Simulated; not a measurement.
# Li2Be2B2O6, a composed functional: a self-consistent calculation at fixed positions

Program: an electronic-structure code (development build), plane waves with its own PAW datasets. The cell matches entry 4337785 of the Crystallography Open Database, at 1.013 times its volume per atom.

## Input

Lengths are in Å, energies in eV and positions fractional. Keys for the starting density, mixing and convergence are left out.

```yaml
crystal:
  lattice:
    - [4.6463692, 0.0, 0.0]
    - [2.28038698, 4.11730986, 0.0]
    - [1.82838545, 1.49830843, 5.42751365]
  atoms:
    - { symbol: Li, position: [0.7419, 0.1288, 0.1632] }
    - { symbol: Li, position: [0.2581, 0.8712, 0.8368] }
    - { symbol: Be, position: [0.3572, 0.7275, 0.3424] }
    - { symbol: Be, position: [0.6428, 0.2725, 0.6576] }
    - { symbol: B, position: [0.0705, 0.403, 0.2692] }
    - { symbol: B, position: [0.9295, 0.597, 0.7308] }
    - { symbol: O, position: [0.1246, 0.688, 0.20826] }
    - { symbol: O, position: [0.8754, 0.312, 0.79174] }
    - { symbol: O, position: [0.3294, 0.0983, 0.2598] }
    - { symbol: O, position: [0.6706, 0.9017, 0.7402] }
    - { symbol: O, position: [0.2565, 0.5768, 0.66029] }
    - { symbol: O, position: [0.7435, 0.4232, 0.33971] }
kpoints:
  mp_grid: { grid: [5, 5, 4], shift: [0.5, 0.5, 0.5] }
magnetization:
  spin_polarized: false
scf:
  occupations: { method: fermi_dirac }
  lower_state_search: "off"
hamiltonian:
  pseudopotentials: { kind: paw }
  xc: { exchange: { rpw86: 0.68, b88: 0.32 }, correlation: pbe }
basis:
  ecutwfc: 420
```

## Result

- Free energy: -4361.8302 eV per cell, -363.4858 eV per atom (its zero depends on the PAW datasets)
- Energy extrapolated to zero smearing: -4361.8302 eV per cell
- Valence electrons: 52
- k-points at the start of the run: 50
- Spin: not polarised

Electrons near each atom are the smooth valence density's integral over a sphere (radii in Å: Li 1.40, Be 1.31, B 1.15, O 0.95). The spheres may overlap, only waves up to 11 Å⁻¹ are summed, and the values aren't ionic charges.

| Atom | Electrons |
|---|---|
| Li 1 | 3.60 |
| Li 2 | 3.60 |
| Be 3 | 4.27 |
| Be 4 | 4.27 |
| B 5 | 5.24 |
| B 6 | 5.24 |
| O 7 | 5.95 |
| O 8 | 5.95 |
| O 9 | 5.97 |
| O 10 | 5.97 |
| O 11 | 5.96 |
| O 12 | 5.96 |

Long-wave Fourier components of the smooth valence density, as its integral over the cell times exp(-iG·r), in electrons:

| h k l | d, Å | Re | Im |
|---|---|---|---|
| 0 0 1 | 5.428 | -3.12 | 0.00 |
| 1 0 0 | 4.013 | 3.60 | 0.00 |
| 0 1 0 | 3.969 | -4.50 | 0.00 |
| 1 1 1 | 3.845 | -1.40 | 0.00 |
| 0 1 1 | 3.708 | 1.36 | 0.00 |
| 1 1 0 | 3.701 | 1.03 | 0.00 |
| 1 0 1 | 3.504 | -3.38 | 0.00 |
| 1 0 -1 | 3.006 | 7.07 | 0.00 |
| 0 1 -1 | 2.861 | 7.91 | 0.00 |
| 1 1 2 | 2.772 | 17.6 | 0.00 |
| 0 0 2 | 2.714 | -23.4 | 0.00 |
| 1 1 -1 | 2.615 | 0.89 | 0.00 |
| 0 1 2 | 2.583 | 4.75 | 0.00 |
| 1 0 2 | 2.435 | -7.56 | 0.00 |

This state isn't known to be the ground state.
